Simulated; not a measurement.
# Al2P2O8Sn, a composed functional: a self-consistent calculation at fixed positions

Program: an electronic-structure code (development build), plane waves with its own PAW datasets. The cell is a crystal's, with a point defect. It was generated, and needn't be a real material.

## Input

Lengths are in Å, energies in eV and positions fractional. Keys for the starting density, mixing and convergence are left out.

```yaml
crystal:
  lattice:
    - [5.470938, 0.023589, 0.010234]
    - [-2.681168, 4.802799, 0.06611]
    - [0.016723, 0.133908, 9.168466]
  atoms:
    - { symbol: Al, position: [0.34887, 0.634111, 0.066978] }
    - { symbol: Al, position: [0.64039, 0.361519, 0.563687] }
    - { symbol: P, position: [0.323753, 0.707962, 0.439899] }
    - { symbol: P, position: [0.692356, 0.309435, 0.942427] }
    - { symbol: O, position: [0.340919, 0.665695, 0.265137] }
    - { symbol: O, position: [0.665285, 0.340038, 0.763051] }
    - { symbol: O, position: [0.553547, 0.987828, 0.984508] }
    - { symbol: O, position: [0.450042, 0.023335, 0.479941] }
    - { symbol: O, position: [0.014134, 0.448368, 0.982675] }
    - { symbol: O, position: [0.999447, 0.549963, 0.486897] }
    - { symbol: O, position: [0.527624, 0.427979, 0.026585] }
    - { symbol: O, position: [0.464182, 0.5479, 0.524367] }
    - { symbol: Sn, position: [0.030439, 0.020559, 0.793695] }
kpoints:
  mp_grid: { grid: [4, 4, 2], shift: [0.5, 0.0, 0.0] }
magnetization:
  spin_polarized: false
scf:
  occupations: { method: fermi_dirac }
  lower_state_search: "off"
hamiltonian:
  pseudopotentials: { kind: paw }
  xc: { exchange: rpbe, correlation: pbe }
total_charge: -2
basis:
  ecutwfc: 420
```

## Result

- Free energy: -13180.5115 eV per cell, -1013.8855 eV per atom (its zero depends on the PAW datasets)
- Energy extrapolated to zero smearing: -13180.4657 eV per cell
- Valence electrons: 80
- k-points at the start of the run: 16
- Spin: not polarised

Electrons near each atom are the smooth valence density's integral over a sphere (radii in Å: Al 1.40, P 1.39, O 0.95, Sn 1.40). The spheres may overlap, only waves up to 11 Å⁻¹ are summed, and the values aren't ionic charges.

| Atom | Electrons |
|---|---|
| Al 1 | 3.39 |
| Al 2 | 3.61 |
| P 3 | 8.41 |
| P 4 | 8.58 |
| O 5 | 5.88 |
| O 6 | 5.84 |
| O 7 | 5.91 |
| O 8 | 5.92 |
| O 9 | 5.92 |
| O 10 | 5.90 |
| O 11 | 5.94 |
| O 12 | 5.92 |
| Sn 13 | 12.21 |

Long-wave Fourier components of the smooth valence density, as its integral over the cell times exp(-iG·r), in electrons:

| h k l | d, Å | Re | Im |
|---|---|---|---|
| 0 0 1 | 9.165 | 3.47 | 12.6 |
| 0 1 0 | 4.813 | -7.73 | -2.39 |
| 1 0 0 | 4.788 | -8.74 | -2.60 |
| 1 -1 0 | 4.724 | -9.51 | -0.94 |
| 0 0 2 | 4.583 | 17.4 | 10.4 |
| 0 1 1 | 4.314 | 15.4 | -0.64 |
| 1 0 1 | 4.275 | -6.41 | 18.7 |
| 1 -1 -1 | 4.219 | -7.67 | -10.1 |
| 1 0 -1 | 4.214 | 12.4 | -2.49 |
| 0 1 -1 | 4.210 | -9.21 | -19.6 |
| 1 -1 1 | 4.180 | 12.8 | 10.1 |
| 0 1 2 | 3.369 | -11.8 | 6.56 |
| 1 0 2 | 3.340 | -11.2 | 6.80 |
| 1 -1 -2 | 3.309 | -14.8 | 4.17 |

This state isn't known to be the ground state.
